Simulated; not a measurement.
# Sb2Na6, r2SCAN: a self-consistent calculation at fixed positions

Program: an electronic-structure code (development build), plane waves with its own PAW datasets. The cell is a known structure type with other elements put in, then strained and with its atoms displaced. It was generated, and needn't be a real material.

## Input

Lengths are in Å, energies in eV and positions fractional. Keys for the starting density, mixing and convergence are left out.

```yaml
crystal:
  lattice:
    - [2.512469, 4.489707, -0.109227]
    - [-2.659831, 4.574787, 0.001623]
    - [-0.196733, -0.110258, 9.753016]
  atoms:
    - { symbol: Sb, position: [0.326695, 0.351261, 0.251453] }
    - { symbol: Sb, position: [0.691202, 0.628734, 0.749488] }
    - { symbol: Na, position: [0.002798, 0.002221, 0.246644] }
    - { symbol: Na, position: [0.969397, 0.038734, 0.727211] }
    - { symbol: Na, position: [0.300117, 0.321832, 0.57234] }
    - { symbol: Na, position: [0.677903, 0.654992, 0.088734] }
    - { symbol: Na, position: [0.299302, 0.314162, 0.916509] }
    - { symbol: Na, position: [0.699901, 0.653893, 0.415135] }
kpoints:
  mp_grid: { grid: [4, 4, 2], shift: [0.0, 0.0, 0.0] }
magnetization:
  spin_polarized: false
scf:
  occupations: { method: fermi_dirac }
  lower_state_search: "off"
hamiltonian:
  pseudopotentials: { kind: paw }
  xc: r2scan
basis:
  ecutwfc: 500
```

## Result

- Free energy: -21934.0680 eV per cell, -2741.7585 eV per atom (its zero depends on the PAW datasets)
- Energy extrapolated to zero smearing: -21934.0664 eV per cell
- Valence electrons: 84
- k-points at the start of the run: 20
- Spin: not polarised

Electrons near each atom are the smooth valence density's integral over a sphere (radii in Å: Sb 1.40, Na 1.40). The spheres may overlap, only waves up to 11 Å⁻¹ are summed, and the values aren't ionic charges.

| Atom | Electrons |
|---|---|
| Sb 1 | 13.19 |
| Sb 2 | 13.19 |
| Na 3 | 8.33 |
| Na 4 | 8.36 |
| Na 5 | 8.25 |
| Na 6 | 8.23 |
| Na 7 | 8.24 |
| Na 8 | 8.24 |

Long-wave Fourier components of the smooth valence density, as the integral over the cell of the density times exp(-iG·r), in electrons:

| h k l | d, Å | Re | Im |
|---|---|---|---|
| 0 0 1 | 9.744 | -1.62 | -0.90 |
| 0 0 2 | 4.872 | -24.0 | -1.93 |
| 0 1 0 | 4.554 | -15.2 | -4.18 |
| 1 1 0 | 4.529 | -14.7 | -3.07 |
| 1 0 0 | 4.425 | -4.99 | 1.45 |
| 0 1 1 | 4.166 | -3.21 | 0.43 |
| 1 1 -1 | 4.146 | -9.54 | 0.05 |
| 1 0 -1 | 4.104 | 6.75 | -2.03 |
| 0 1 -1 | 4.087 | 2.48 | 0.25 |
| 1 1 1 | 4.070 | 9.07 | -1.65 |
| 1 0 1 | 3.958 | -9.31 | 1.32 |
| 0 1 2 | 3.369 | -7.28 | -1.40 |
| 1 1 -2 | 3.358 | -13.4 | 4.01 |
| 1 0 -2 | 3.357 | -11.2 | -1.44 |

This state isn't known to be the ground state.
